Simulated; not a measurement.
# Ag2Gd2, PBEsol: a self-consistent calculation at fixed positions

Program: an electronic-structure code (development build), plane waves with its own PAW datasets. The cell is strained, with displaced atoms. It was generated, and needn't be a real material.

## Input

Lengths are in Å, energies in eV and positions fractional. Keys for the starting density, mixing and convergence are left out.

```yaml
crystal:
  lattice:
    - [7.40659, -0.027966, 0.006211]
    - [-0.013983, 3.714621, 0.021932]
    - [0.003105, 0.021932, 3.745649]
  atoms:
    - { symbol: Ag, position: [0.019595, 0.028286, 0.063934] }
    - { symbol: Ag, position: [0.528002, 0.982806, 0.975067] }
    - { symbol: Gd, position: [0.223434, 0.475716, 0.503413] }
    - { symbol: Gd, position: [0.744518, 0.496728, 0.517091] }
kpoints:
  mp_grid: { grid: [3, 5, 5], shift: [0.0, 0.0, 0.0] }
magnetization:
  spin_polarized: false
scf:
  occupations: { method: fermi_dirac }
  lower_state_search: "off"
hamiltonian:
  pseudopotentials: { kind: paw }
  xc: pbesol
basis:
  ecutwfc: 420
```

## Result

- Free energy: -33487.4060 eV per cell, -8371.8515 eV per atom (its zero depends on the PAW datasets)
- Energy extrapolated to zero smearing: -33486.5245 eV per cell
- Valence electrons: 74
- k-points at the start of the run: 38
- Spin: not polarised

Electrons near each atom are the smooth valence density's integral over a sphere (radii in Å: Ag 1.40, Gd 1.40). The spheres may overlap, only waves up to 11 Å⁻¹ are summed, and the values aren't ionic charges.

| Atom | Electrons |
|---|---|
| Ag 1 | 18.13 |
| Ag 2 | 18.06 |
| Gd 3 | 15.84 |
| Gd 4 | 15.82 |

Long-wave Fourier components of the smooth valence density, as its integral over the cell times exp(-iG·r), in electrons:

| h k l | d, Å | Re | Im |
|---|---|---|---|
| 1 0 0 | 7.406 | 2.27 | 1.14 |
| 0 0 1 | 3.745 | 3.00 | -1.82 |
| 0 1 0 | 3.714 | 4.11 | -3.13 |
| 2 0 0 | 3.703 | 3.66 | -13.4 |
| 1 0 1 | 3.345 | -4.35 | -6.67 |
| 1 0 -1 | 3.340 | -0.32 | 8.11 |
| 1 -1 0 | 3.330 | 0.50 | 4.55 |
| 1 1 0 | 3.310 | -3.54 | -3.66 |
| 0 1 1 | 2.653 | 39.2 | -2.84 |
| 2 0 1 | 2.636 | 38.4 | -6.53 |
| 2 -1 0 | 2.632 | 40.0 | -3.67 |
| 2 0 -1 | 2.631 | 39.0 | 1.12 |
| 0 1 -1 | 2.622 | 40.6 | 4.75 |
| 2 1 0 | 2.613 | 38.5 | -2.19 |

This state isn't known to be the ground state.
